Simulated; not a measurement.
# V2Cl4, PBE with spin-orbit coupling: a self-consistent calculation at fixed positions

Program: an electronic-structure code (development build), plane waves with its own PAW datasets. The cell is a known structure type with other elements put in, at an estimated volume. It was generated, and needn't be a real material. It carries a charge of +1 e.

## Input

Lengths are in Å, energies in eV and positions fractional. Keys for the starting density, mixing and convergence are left out.

```yaml
crystal:
  lattice:
    - [1.8424352, 1.06372931, 5.94448964]
    - [-1.8424352, 3.19118792, 0.0]
    - [1.8424352, 5.31864654, -5.94448964]
  atoms:
    - { symbol: V, position: [0.0, 0.0, 0.0], spin: 2, spin_axis: [0.29181, 0.16848, 0.94152] }
    - { symbol: V, position: [0.5, 0.0, 0.5], spin: 2, spin_axis: [0.29181, 0.16848, 0.94152] }
    - { symbol: Cl, position: [0.175865, 0.58794, 0.412065] }
    - { symbol: Cl, position: [0.675865, 0.58794, 0.912065] }
    - { symbol: Cl, position: [0.324135, 0.41206, 0.087935] }
    - { symbol: Cl, position: [0.824135, 0.41206, 0.587935] }
kpoints:
  mp_grid: { grid: [4, 6, 3], shift: [0.0, 0.0, 0.0] }
magnetization:
  noncollinear: true
  spin_orbit: true
scf:
  occupations: { method: fermi_dirac }
hamiltonian:
  pseudopotentials: { kind: paw_fr }
  xc: pbe
total_charge: 1
basis:
  ecutwfc: 420
```

## Result

- Free energy: -10155.4076 eV per cell, -1692.5679 eV per atom (its zero depends on the PAW datasets)
- Energy extrapolated to zero smearing: -10155.3087 eV per cell
- Valence electrons: 53
- k-points at the start of the run: 38
- Spin: spinor wavefunctions
- Total spin moment of the cell: about (1.5, 0.8, 4.7) μB

Electrons near each atom are the smooth valence density's integral over a sphere (radii in Å: V 1.40, Cl 1.28). The spheres may overlap, only waves up to 11 Å⁻¹ are summed, and the values aren't ionic charges. The spin moments are the program's own, under a smooth weight round each atom that overlaps its neighbours', so an atom can show some of a neighbour's spin and they needn't add up to the total.

| Atom | Electrons | Spin moment (x, y, z), μB |
|---|---|---|
| V 1 | 11.68 | 0.61, 0.35, 1.97 |
| V 2 | 11.68 | 0.61, 0.35, 1.97 |
| Cl 3 | 6.16 | 0.00, 0.00, 0.01 |
| Cl 4 | 6.16 | 0.00, 0.00, 0.01 |
| Cl 5 | 6.16 | 0.00, 0.00, 0.01 |
| Cl 6 | 6.16 | 0.00, 0.00, 0.01 |

Long-wave Fourier components of the smooth valence density, as the integral over the cell of the density times exp(-iG·r), in electrons:

| h k l | d, Å | Re | Im |
|---|---|---|---|
| 1 0 -1 | 5.944 | 24.4 | 0.00 |
| 1 0 1 | 3.141 | 4.46 | 0.00 |
| 0 1 0 | 3.141 | 4.46 | 0.00 |
| 0 1 2 | 3.141 | 4.46 | 0.00 |
| 0 0 2 | 3.005 | 22.7 | 0.00 |
| 1 -1 -1 | 3.005 | 22.7 | 0.00 |
| 1 1 1 | 3.005 | 22.7 | 0.00 |
| 2 0 -2 | 2.972 | 3.13 | 0.00 |
| 2 0 0 | 2.595 | 8.16 | 0.00 |
| 1 1 -1 | 2.595 | 8.16 | 0.00 |
| 1 -1 -3 | 2.595 | 8.16 | 0.00 |
| 1 0 -3 | 2.378 | 22.3 | 0.00 |
| 2 -1 -2 | 2.378 | 22.3 | 0.00 |
| 2 1 0 | 2.378 | 22.3 | 0.00 |

This state isn't known to be the ground state.
